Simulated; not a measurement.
# CaMg2Sb2, r2SCAN: a self-consistent calculation at fixed positions

Program: an electronic-structure code (development build), plane waves with its own PAW datasets. The cell is a known structure type with other elements put in, at an estimated volume, with no exact symmetry. It was generated, and needn't be a real material.

## Input

Lengths are in Å, energies in eV and positions fractional. Keys for the starting density, mixing and convergence are left out.

```yaml
crystal:
  lattice:
    - [4.69496081, 0.00033088, 0.04219828]
    - [-2.34719351, 4.01312284, -0.01644187]
    - [0.06864043, 0.00874774, 7.63257035]
  atoms:
    - { symbol: Ca, position: [0.982777, 0.988838, 0.001507] }
    - { symbol: Mg, position: [0.306036, 0.668412, 0.61877] }
    - { symbol: Mg, position: [0.638486, 0.345678, 0.384801] }
    - { symbol: Sb, position: [0.372939, 0.670877, 0.245643] }
    - { symbol: Sb, position: [0.665213, 0.346504, 0.778255] }
kpoints:
  mp_grid: { grid: [5, 5, 3], shift: [0.5, 0.5, 0.0] }
magnetization:
  spin_polarized: false
scf:
  occupations: { method: fermi_dirac, width: 0.0161 }
  lower_state_search: "off"
hamiltonian:
  pseudopotentials: { kind: paw }
  xc: r2scan
basis:
  ecutwfc: 500
```

## Result

- Free energy: -18676.8184 eV per cell, -3735.3637 eV per atom (its zero depends on the PAW datasets)
- Energy extrapolated to zero smearing: -18676.8184 eV per cell
- Valence electrons: 60
- k-points at the start of the run: 38
- Spin: not polarised

Electrons near each atom are the smooth valence density's integral over a sphere (radii in Å: Ca 1.40, Mg 1.40, Sb 1.40). The spheres may overlap, only waves up to 11 Å⁻¹ are summed, and the values aren't ionic charges.

| Atom | Electrons |
|---|---|
| Ca 1 | 8.37 |
| Mg 2 | 8.83 |
| Mg 3 | 8.87 |
| Sb 4 | 13.31 |
| Sb 5 | 13.27 |

Long-wave Fourier components of the smooth valence density, as the integral over the cell of the density times exp(-iG·r), in electrons:

| h k l | d, Å | Re | Im |
|---|---|---|---|
| 0 0 1 | 7.632 | -2.09 | -0.13 |
| 1 0 0 | 4.052 | -14.4 | 1.00 |
| 1 -1 0 | 4.052 | -8.30 | -0.79 |
| 0 1 0 | 4.013 | -13.1 | 1.49 |
| 0 0 2 | 3.816 | -12.5 | 2.99 |
| 1 0 1 | 3.604 | 3.42 | 6.40 |
| 1 -1 1 | 3.600 | 20.9 | -3.18 |
| 1 -1 -1 | 3.558 | 0.43 | 3.35 |
| 0 1 1 | 3.555 | 19.7 | -1.55 |
| 1 0 -1 | 3.555 | 18.0 | -0.52 |
| 0 1 -1 | 3.549 | 2.47 | -0.35 |
| 1 0 2 | 2.801 | -0.07 | -3.38 |
| 1 -1 2 | 2.798 | 25.2 | 0.43 |
| 0 1 2 | 2.769 | 27.0 | -2.77 |

This state isn't known to be the ground state.
